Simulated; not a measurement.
# Th2S2, a composed functional: a self-consistent calculation at fixed positions

Program: an electronic-structure code (development build), plane waves with its own PAW datasets. The cell is a known structure type with other elements put in, then strained and with its atoms displaced. It was generated, and needn't be a real material.

## Input

Lengths are in Å, energies in eV and positions fractional. Keys for the starting density, mixing and convergence are left out.

```yaml
crystal:
  lattice:
    - [2.850863, 3.067973, 0.01576]
    - [2.835115, -3.052963, 0.038034]
    - [-0.143712, 0.087536, -23.554347]
  atoms:
    - { symbol: Th, position: [0.964752, 0.020871, 0.839051] }
    - { symbol: Th, position: [0.977176, 0.065402, 0.179168] }
    - { symbol: S, position: [0.448439, 0.570024, 0.795845] }
    - { symbol: S, position: [0.495286, 0.481693, 0.206595] }
kpoints:
  mp_grid: { grid: [4, 4, 1], shift: [0.5, 0.0, 0.0] }
magnetization:
  spin_polarized: false
scf:
  occupations: { method: fermi_dirac, width: 0.1472 }
  lower_state_search: "off"
hamiltonian:
  pseudopotentials: { kind: paw }
  xc: { exchange: r2scan, correlation: pbe }
basis:
  ecutwfc: 500
```

## Result

- Free energy: -28297.9836 eV per cell, -7074.4959 eV per atom (its zero depends on the PAW datasets)
- Energy extrapolated to zero smearing: -28297.7107 eV per cell
- Valence electrons: 36
- k-points at the start of the run: 8
- Spin: not polarised

Electrons near each atom are the smooth valence density's integral over a sphere (radii in Å: Th 1.40, S 1.32). The spheres may overlap, only waves up to 11 Å⁻¹ are summed, and the values aren't ionic charges.

| Atom | Electrons |
|---|---|
| Th 1 | 8.35 |
| Th 2 | 8.43 |
| S 3 | 5.27 |
| S 4 | 5.38 |

Long-wave Fourier components of the smooth valence density, as its integral over the cell times exp(-iG·r), in electrons:

| h k l | d, Å | Re | Im |
|---|---|---|---|
| 0 0 1 | 23.552 | 14.6 | -0.66 |
| 0 0 2 | 11.776 | -21.3 | 1.46 |
| 0 0 3 | 7.851 | -27.2 | 3.51 |
| 0 0 4 | 5.888 | -2.70 | 1.53 |
| 0 0 5 | 4.710 | 16.9 | -2.75 |
| 1 0 0 | 4.177 | 4.09 | 0.79 |
| 0 1 0 | 4.155 | 3.70 | -1.96 |
| 1 0 -1 | 4.117 | 2.75 | 0.92 |
| 1 0 1 | 4.108 | 4.31 | 0.43 |
| 0 1 -1 | 4.103 | 7.00 | -1.48 |
| 0 1 1 | 4.080 | -0.44 | -0.64 |
| 1 0 -2 | 3.944 | 0.20 | -0.51 |
| 0 1 -2 | 3.938 | 2.66 | -0.28 |
| 1 0 2 | 3.929 | 0.44 | 0.63 |

This state isn't known to be the ground state.
